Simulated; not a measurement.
# La6P6Ca3, BLYP: a self-consistent calculation at fixed positions

Program: an electronic-structure code (development build), plane waves with its own PAW datasets. The cell is a known structure type with other elements put in, at an estimated volume. It was generated, and needn't be a real material.

## Input

Lengths are in Å, energies in eV and positions fractional. Keys for the starting density, mixing and convergence are left out.

```yaml
crystal:
  lattice:
    - [7.445245, 0.0, 0.0]
    - [-3.722622, 6.447774, 0.0]
    - [0.0, 0.0, 7.919443]
  atoms:
    - { symbol: La, position: [0.135, 0.0, 0.1667] }
    - { symbol: La, position: [0.0, 0.135, 0.83337] }
    - { symbol: La, position: [0.865, 0.865, 0.50003] }
    - { symbol: La, position: [0.5198, 0.0, 0.6667] }
    - { symbol: La, position: [0.0, 0.5198, 0.33337] }
    - { symbol: La, position: [0.4802, 0.4802, 3.0e-05] }
    - { symbol: P, position: [0.2279, 0.8875, 0.4581] }
    - { symbol: P, position: [0.1125, 0.3404, 0.12477] }
    - { symbol: P, position: [0.6596, 0.7721, 0.79143] }
    - { symbol: P, position: [0.8875, 0.2279, 0.5419] }
    - { symbol: P, position: [0.3404, 0.1125, 0.87523] }
    - { symbol: P, position: [0.7721, 0.6596, 0.20857] }
    - { symbol: Ca, position: [0.6034, 0.0, 0.1667] }
    - { symbol: Ca, position: [0.0, 0.6034, 0.83337] }
    - { symbol: Ca, position: [0.3966, 0.3966, 0.50003] }
kpoints:
  mp_grid: { grid: [3, 3, 3], shift: [0.0, 0.0, 0.5] }
magnetization:
  spin_polarized: false
scf:
  occupations: { method: fermi_dirac, width: 0.1079 }
  lower_state_search: "off"
hamiltonian:
  pseudopotentials: { kind: paw }
  xc: blyp
basis:
  ecutwfc: 420
```

## Result

- Free energy: -47643.5891 eV per cell, -3176.2393 eV per atom (its zero depends on the PAW datasets)
- Energy extrapolated to zero smearing: -47643.3338 eV per cell
- Valence electrons: 126
- k-points at the start of the run: 8
- Spin: not polarised

Electrons near each atom are the smooth valence density's integral over a sphere (radii in Å: La 1.40, P 1.39, Ca 1.40). The spheres may overlap, only waves up to 11 Å⁻¹ are summed, and the values aren't ionic charges.

| Atom | Electrons |
|---|---|
| La 1 | 8.66 |
| La 2 | 8.66 |
| La 3 | 8.66 |
| La 4 | 8.68 |
| La 5 | 8.68 |
| La 6 | 8.68 |
| P 7 | 4.99 |
| P 8 | 4.98 |
| P 9 | 4.98 |
| P 10 | 4.98 |
| P 11 | 4.98 |
| P 12 | 4.98 |
| Ca 13 | 8.39 |
| Ca 14 | 8.39 |
| Ca 15 | 8.39 |

Long-wave Fourier components of the smooth valence density, as its integral over the cell times exp(-iG·r), in electrons:

| h k l | d, Å | Re | Im |
|---|---|---|---|
| 0 1 0 | 6.448 | 9.52 | 0.00 |
| 1 0 0 | 6.448 | 9.52 | 0.00 |
| 1 -1 0 | 6.448 | 9.52 | 0.00 |
| 0 1 1 | 5.000 | -0.08 | 0.13 |
| 0 1 -1 | 5.000 | -4.37 | -7.56 |
| 1 0 1 | 5.000 | -4.37 | -7.56 |
| 1 0 -1 | 5.000 | -0.08 | 0.14 |
| 1 -1 1 | 5.000 | 0.16 | 0.00 |
| 1 -1 -1 | 5.000 | 8.73 | 0.00 |
| 1 -2 0 | 3.723 | -13.8 | 6.56 |
| 2 -1 0 | 3.723 | -13.8 | -6.56 |
| 1 1 0 | 3.723 | -13.8 | 6.56 |
| 0 1 2 | 3.374 | -11.8 | -20.3 |
| 0 1 -2 | 3.374 | -5.24 | 9.07 |

This state isn't known to be the ground state.
